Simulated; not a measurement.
# Pb6Yb10, PBE: a self-consistent calculation at fixed positions

Program: an electronic-structure code (development build), plane waves with its own PAW datasets. The cell is a slab in vacuum. It was generated, and needn't be a real material.

## Input

Lengths are in Å, energies in eV and positions fractional. Keys for the starting density, mixing and convergence are left out.

```yaml
crystal:
  lattice:
    - [6.976516, 0.0, 0.0]
    - [-0.472267, -9.568892, 0.0]
    - [0.0, 0.0, 16.704112]
  atoms:
    - { symbol: Pb, position: [0.245045, 0.766849, 0.23801] }
    - { symbol: Pb, position: [0.737464, 0.363344, 0.238319] }
    - { symbol: Pb, position: [0.239283, 0.180698, 0.433629] }
    - { symbol: Pb, position: [0.752243, 0.867699, 0.138113] }
    - { symbol: Pb, position: [0.248353, 0.256097, 0.135834] }
    - { symbol: Pb, position: [0.74369, 0.968959, 0.426266] }
    - { symbol: Yb, position: [0.997249, 0.562591, 0.108192] }
    - { symbol: Yb, position: [0.497846, 0.06699, 0.267582] }
    - { symbol: Yb, position: [0.991122, 0.06953, 0.266048] }
    - { symbol: Yb, position: [0.50248, 0.561959, 0.108824] }
    - { symbol: Yb, position: [0.248023, 0.942065, 0.054043] }
    - { symbol: Yb, position: [0.749897, 0.177814, 0.059345] }
    - { symbol: Yb, position: [0.232436, 0.804859, 0.432219] }
    - { symbol: Yb, position: [0.733904, 0.686552, 0.318787] }
    - { symbol: Yb, position: [0.246697, 0.450318, 0.320563] }
    - { symbol: Yb, position: [0.738502, 0.34, 0.431758] }
kpoints:
  mp_grid: { grid: [3, 2, 1], shift: [0.0, 0.0, 0.0] }
magnetization:
  spin_polarized: false
scf:
  occupations: { method: fermi_dirac }
  lower_state_search: "off"
hamiltonian:
  pseudopotentials: { kind: paw }
  xc: pbe
basis:
  ecutwfc: 420
```

## Result

- Free energy: -209389.7587 eV per cell, -13086.8599 eV per atom (its zero depends on the PAW datasets)
- Energy extrapolated to zero smearing: -209389.2113 eV per cell
- Valence electrons: 324
- k-points at the start of the run: 4
- Spin: not polarised

Electrons near each atom are the smooth valence density's integral over a sphere (radii in Å: Pb 1.40, Yb 1.40). The spheres may overlap, only waves up to 11 Å⁻¹ are summed, and the values aren't ionic charges.

| Atom | Electrons |
|---|---|
| Pb 1 | 12.10 |
| Pb 2 | 12.12 |
| Pb 3 | 12.00 |
| Pb 4 | 12.08 |
| Pb 5 | 12.07 |
| Pb 6 | 12.02 |
| Yb 7 | 21.96 |
| Yb 8 | 21.97 |
| Yb 9 | 21.97 |
| Yb 10 | 21.96 |
| Yb 11 | 21.92 |
| Yb 12 | 21.93 |
| Yb 13 | 21.91 |
| Yb 14 | 21.92 |
| Yb 15 | 21.92 |
| Yb 16 | 21.92 |

Long-wave Fourier components of the smooth valence density, as its integral over the cell times exp(-iG·r), in electrons:

| h k l | d, Å | Re | Im |
|---|---|---|---|
| 0 0 1 | 16.704 | 7.99 | -215 |
| 0 1 0 | 9.569 | 15.1 | -7.41 |
| 0 0 2 | 8.352 | -13.2 | -5.10 |
| 0 1 1 | 8.303 | -4.37 | -0.29 |
| 0 1 -1 | 8.303 | -0.25 | 5.70 |
| 1 0 0 | 6.968 | -0.67 | 1.61 |
| 1 0 1 | 6.431 | 3.05 | 1.95 |
| 1 0 -1 | 6.431 | -2.41 | -0.97 |
| 0 1 2 | 6.292 | 10.9 | 5.92 |
| 0 1 -2 | 6.292 | 3.94 | -12.3 |
| 1 -1 0 | 5.770 | -22.4 | -12.0 |
| 0 0 3 | 5.568 | 12.4 | -75.8 |
| 1 1 0 | 5.505 | 27.6 | -8.95 |
| 1 -1 1 | 5.454 | -1.36 | 1.13 |

This state isn't known to be the ground state.
